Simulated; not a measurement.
# MgCa, a composed functional: a self-consistent calculation at fixed positions

Program: an electronic-structure code (development build), plane waves with its own PAW datasets. The cell is a known structure type with other elements put in, at an estimated volume. It was generated, and needn't be a real material.

## Input

Lengths are in Å, energies in eV and positions fractional. Keys for the starting density, mixing and convergence are left out.

```yaml
crystal:
  lattice:
    - [3.759621, 0.0, 0.0]
    - [0.0, 3.759621, 0.0]
    - [0.0, 0.0, 3.759621]
  atoms:
    - { symbol: Mg, position: [0.0, 0.0, 0.0] }
    - { symbol: Ca, position: [0.5, 0.5, 0.5] }
kpoints:
  mp_grid: { grid: [3, 3, 3], shift: [0, 0, 0] }
magnetization:
  spin_polarized: false
scf:
  occupations: { method: gaussian, width: 0.1004 }
hamiltonian:
  pseudopotentials: { kind: paw }
  xc:
    exchange: pbe
    correlation: pbe
    exx: { coeff: 0.424, omega: 0.335 }
basis:
  ecutwfc: 420
```

## Result

The hybrid ran on the mesh above. Its free energy and density were then corrected to a 5×5×5 mesh, by adding the change that a PBE run showed between the two meshes.

- Free energy: -3742.1897 eV per cell, -1871.0949 eV per atom (its zero depends on the PAW datasets)
- Valence electrons: 20
- k-points at the start of the run: 4
- Spin: not polarised

Electrons near each atom are the smooth valence density's integral over a sphere (radii in Å: Mg 1.40, Ca 1.40). The spheres may overlap, only waves up to 11 Å⁻¹ are summed, and the values aren't ionic charges.

| Atom | Electrons |
|---|---|
| Mg 1 | 8.95 |
| Ca 2 | 8.42 |

Long-wave Fourier components of the smooth valence density, as its integral over the cell times exp(-iG·r), in electrons:

| h k l | d, Å | Re | Im |
|---|---|---|---|
| 0 0 1 | 3.760 | 1.25 | 0.00 |
| 0 1 0 | 3.760 | 1.25 | 0.00 |
| 1 0 0 | 3.760 | 1.25 | 0.00 |
| 0 1 1 | 2.659 | 11.7 | 0.00 |
| 0 1 -1 | 2.659 | 11.7 | 0.00 |
| 1 0 1 | 2.659 | 11.7 | 0.00 |
| 1 0 -1 | 2.659 | 11.7 | 0.00 |
| 1 1 0 | 2.659 | 11.7 | 0.00 |
| 1 -1 0 | 2.659 | 11.7 | 0.00 |
| 1 1 1 | 2.171 | 1.95 | 0.00 |
| 1 1 -1 | 2.171 | 1.95 | 0.00 |
| 1 -1 1 | 2.171 | 1.95 | 0.00 |
| 1 -1 -1 | 2.171 | 1.95 | 0.00 |
| 0 0 2 | 1.880 | 8.85 | 0.00 |

This state isn't known to be the ground state.
